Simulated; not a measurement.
# In3Zr, r2SCAN: a self-consistent calculation at fixed positions

Program: an electronic-structure code (development build), plane waves with its own PAW datasets. The cell is a known structure type with other elements put in, at an estimated volume. It was generated, and needn't be a real material.

## Input

Lengths are in Å, energies in eV and positions fractional. Keys for the starting density, mixing and convergence are left out.

```yaml
crystal:
  lattice:
    - [4.613014, 0.0, 0.0]
    - [0.0, 4.613014, 0.0]
    - [0.0, 0.0, 4.613014]
  atoms:
    - { symbol: In, position: [0.0, 0.5, 0.5] }
    - { symbol: In, position: [0.5, 0.0, 0.5] }
    - { symbol: In, position: [0.5, 0.5, 0.0] }
    - { symbol: Zr, position: [0.0, 0.0, 0.0] }
kpoints:
  mp_grid: { grid: [4, 4, 4], shift: [0.5, 0.5, 0.5] }
magnetization:
  spin_polarized: false
scf:
  occupations: { method: fermi_dirac }
  lower_state_search: "off"
hamiltonian:
  pseudopotentials: { kind: paw }
  xc: r2scan
basis:
  ecutwfc: 500
```

## Result

- Free energy: -21031.3187 eV per cell, -5257.8297 eV per atom (its zero depends on the PAW datasets)
- Energy extrapolated to zero smearing: -21031.2487 eV per cell
- Valence electrons: 51
- k-points at the start of the run: 4
- Spin: not polarised

Electrons near each atom are the smooth valence density's integral over a sphere (radii in Å: In 1.40, Zr 1.40). The spheres may overlap, only waves up to 11 Å⁻¹ are summed, and the values aren't ionic charges.

| Atom | Electrons |
|---|---|
| In 1 | 11.45 |
| In 2 | 11.45 |
| In 3 | 11.45 |
| Zr 4 | 9.82 |

Long-wave Fourier components of the smooth valence density, as the integral over the cell of the density times exp(-iG·r), in electrons:

| h k l | d, Å | Re | Im |
|---|---|---|---|
| 0 0 1 | 4.613 | -1.50 | 0.00 |
| 0 1 0 | 4.613 | -1.50 | 0.00 |
| 1 0 0 | 4.613 | -1.50 | 0.00 |
| 0 1 1 | 3.262 | -1.77 | 0.00 |
| 0 1 -1 | 3.262 | -1.77 | 0.00 |
| 1 0 1 | 3.262 | -1.77 | 0.00 |
| 1 0 -1 | 3.262 | -1.77 | 0.00 |
| 1 1 0 | 3.262 | -1.77 | 0.00 |
| 1 -1 0 | 3.262 | -1.77 | 0.00 |
| 1 1 1 | 2.663 | 25.2 | 0.00 |
| 1 1 -1 | 2.663 | 25.2 | 0.00 |
| 1 -1 1 | 2.663 | 25.2 | 0.00 |
| 1 -1 -1 | 2.663 | 25.2 | 0.00 |
| 0 0 2 | 2.307 | 21.2 | 0.00 |

This state isn't known to be the ground state.
